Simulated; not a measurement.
# Ca8S7C, PBE: a self-consistent calculation at fixed positions

Program: an electronic-structure code (development build), plane waves with its own PAW datasets. The cell is a crystal's, with a point defect. It was generated, and needn't be a real material.

## Input

Lengths are in Å, energies in eV and positions fractional. Keys for the starting density, mixing and convergence are left out.

```yaml
crystal:
  lattice:
    - [0.0, 5.6879716, 5.6879716]
    - [5.6879716, 0.0, 5.6879716]
    - [5.6879716, 5.6879716, 0.0]
  atoms:
    - { symbol: Ca, position: [0.0, 0.0, 0.0] }
    - { symbol: Ca, position: [0.01138091, 0.01138091, 0.48861909] }
    - { symbol: Ca, position: [0.01138091, 0.48861909, 0.01138091] }
    - { symbol: Ca, position: [0.01138091, 0.48861909, 0.48861909] }
    - { symbol: Ca, position: [0.48861909, 0.01138091, 0.01138091] }
    - { symbol: Ca, position: [0.48861909, 0.01138091, 0.48861909] }
    - { symbol: Ca, position: [0.48861909, 0.48861909, 0.01138091] }
    - { symbol: Ca, position: [0.5, 0.5, 0.5] }
    - { symbol: S, position: [0.25, 0.25, 0.25] }
    - { symbol: S, position: [0.25, 0.25, 0.75] }
    - { symbol: S, position: [0.25, 0.75, 0.25] }
    - { symbol: S, position: [0.25, 0.75, 0.75] }
    - { symbol: S, position: [0.75, 0.25, 0.25] }
    - { symbol: S, position: [0.75, 0.25, 0.75] }
    - { symbol: S, position: [0.75, 0.75, 0.25] }
    - { symbol: C, position: [0.75, 0.75, 0.75], spin: 2.0 }
kpoints:
  mp_grid: { grid: [3, 3, 3], shift: [0.0, 0.0, 0.0] }
magnetization:
  spin_polarized: true
scf:
  occupations: { method: fermi_dirac }
hamiltonian:
  pseudopotentials: { kind: paw }
  xc: pbe
basis:
  ecutwfc: 420
```

## Result

- Free energy: -21126.9239 eV per cell, -1320.4327 eV per atom (its zero depends on the PAW datasets)
- Energy extrapolated to zero smearing: -21126.8583 eV per cell
- Valence electrons: 126
- k-points at the start of the run: 4
- Spin: collinear
- Total spin moment of the cell: about 2.0 μB

Electrons near each atom are the smooth valence density's integral over a sphere (radii in Å: Ca 1.40, S 1.32, C 1.06). The spheres may overlap, only waves up to 11 Å⁻¹ are summed, and the values aren't ionic charges. The spin moments are the program's own, from other spheres that don't overlap.

| Atom | Electrons | Spin moment, μB |
|---|---|---|
| Ca 1 | 8.46 | 0.00 |
| Ca 2 | 8.46 | 0.01 |
| Ca 3 | 8.46 | 0.01 |
| Ca 4 | 8.46 | 0.01 |
| Ca 5 | 8.46 | 0.01 |
| Ca 6 | 8.46 | 0.01 |
| Ca 7 | 8.46 | 0.01 |
| Ca 8 | 8.46 | 0.00 |
| S 9 | 5.51 | 0.01 |
| S 10 | 5.40 | 0.02 |
| S 11 | 5.40 | 0.02 |
| S 12 | 5.40 | 0.02 |
| S 13 | 5.40 | 0.02 |
| S 14 | 5.40 | 0.02 |
| S 15 | 5.40 | 0.02 |
| C 16 | 3.20 | 1.43 |

Long-wave Fourier components of the smooth valence density, as its integral over the cell times exp(-iG·r), in electrons:

| h k l | d, Å | Re | Im |
|---|---|---|---|
| 0 0 1 | 6.568 | 0.00 | -5.02 |
| 0 1 0 | 6.568 | 0.00 | -5.02 |
| 1 0 0 | 6.568 | 0.00 | -5.02 |
| 1 1 1 | 6.568 | 0.00 | 5.02 |
| 0 1 1 | 5.688 | 1.21 | 0.00 |
| 1 0 1 | 5.688 | 1.21 | 0.00 |
| 1 1 0 | 5.688 | 1.21 | 0.00 |
| 0 1 -1 | 4.022 | -0.62 | 0.00 |
| 1 0 -1 | 4.022 | -0.62 | 0.00 |
| 1 1 2 | 4.022 | -0.62 | 0.00 |
| 1 2 1 | 4.022 | -0.62 | 0.00 |
| 1 -1 0 | 4.022 | -0.62 | 0.00 |
| 2 1 1 | 4.022 | -0.62 | 0.00 |
| 0 1 2 | 3.430 | 0.00 | -0.21 |

This state isn't known to be the ground state.
